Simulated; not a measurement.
# Nd4P2PbGe4, a composed functional: a self-consistent calculation at fixed positions

Program: an electronic-structure code (development build), plane waves with its own PAW datasets. The cell is a known structure type with other elements put in, at an estimated volume. It was generated, and needn't be a real material.

## Input

Lengths are in Å, energies in eV and positions fractional. Keys for the starting density, mixing and convergence are left out.

```yaml
crystal:
  lattice:
    - [0.0, 4.456725, 0.0]
    - [8.238562, -2.228363, 0.0]
    - [2.184831, 0.0, -7.117381]
  atoms:
    - { symbol: Nd, position: [0.34754, 0.69508, 0.93785] }
    - { symbol: Nd, position: [0.65246, 0.30492, 0.06215] }
    - { symbol: Nd, position: [0.58823, 0.17646, 0.62154] }
    - { symbol: Nd, position: [0.41177, 0.82354, 0.37846] }
    - { symbol: P, position: [0.21763, 0.43526, 0.37238] }
    - { symbol: P, position: [0.78237, 0.56474, 0.62762] }
    - { symbol: Pb, position: [0.0, 0.0, 0.0] }
    - { symbol: Ge, position: [0.0659, 0.1318, 0.34579] }
    - { symbol: Ge, position: [0.9341, 0.8682, 0.65421] }
    - { symbol: Ge, position: [0.20913, 0.41826, 0.72435] }
    - { symbol: Ge, position: [0.79087, 0.58174, 0.27565] }
kpoints:
  mp_grid: { grid: [4, 3, 3], shift: [0.0, 0.0, 0.5] }
magnetization:
  spin_polarized: false
scf:
  occupations: { method: fermi_dirac, width: 0.0129 }
  lower_state_search: standard
hamiltonian:
  pseudopotentials: { kind: paw }
  xc: { exchange: r2scan, correlation: pbesol }
basis:
  ecutwfc: 500
```

## Result

- Free energy: -60108.6470 eV per cell, -5464.4225 eV per atom (its zero depends on the PAW datasets)
- Energy extrapolated to zero smearing: -60108.6296 eV per cell
- Valence electrons: 136
- k-points at the start of the run: 19
- Spin: not polarised

Electrons near each atom are the smooth valence density's integral over a sphere (radii in Å: Nd 1.40, P 1.39, Pb 1.40, Ge 1.40). The spheres may overlap, only waves up to 11 Å⁻¹ are summed, and the values aren't ionic charges.

| Atom | Electrons |
|---|---|
| Nd 1 | 11.54 |
| Nd 2 | 11.54 |
| Nd 3 | 11.52 |
| Nd 4 | 11.52 |
| P 5 | 4.57 |
| P 6 | 4.57 |
| Pb 7 | 12.11 |
| Ge 8 | 13.03 |
| Ge 9 | 13.03 |
| Ge 10 | 13.00 |
| Ge 11 | 13.00 |

Long-wave Fourier components of the smooth valence density, as its integral over the cell times exp(-iG·r), in electrons:

| h k l | d, Å | Re | Im |
|---|---|---|---|
| 0 1 0 | 7.876 | 2.27 | 0.00 |
| 0 0 1 | 7.117 | -7.48 | 0.00 |
| 0 1 1 | 6.276 | -3.17 | 0.00 |
| 0 1 -1 | 4.646 | -3.75 | 0.00 |
| 1 0 0 | 4.288 | 11.7 | 0.00 |
| 1 -1 0 | 4.288 | 11.7 | 0.00 |
| 0 2 1 | 3.975 | -19.1 | 0.00 |
| 0 2 0 | 3.938 | -0.90 | 0.00 |
| 1 0 1 | 3.810 | 6.72 | 0.00 |
| 1 -1 -1 | 3.810 | 6.71 | 0.00 |
| 0 1 2 | 3.672 | 6.44 | 0.00 |
| 0 0 2 | 3.559 | -7.25 | 0.00 |
| 1 0 -1 | 3.550 | -11.3 | 0.00 |
| 1 -1 1 | 3.550 | -11.3 | 0.00 |

This state isn't known to be the ground state.
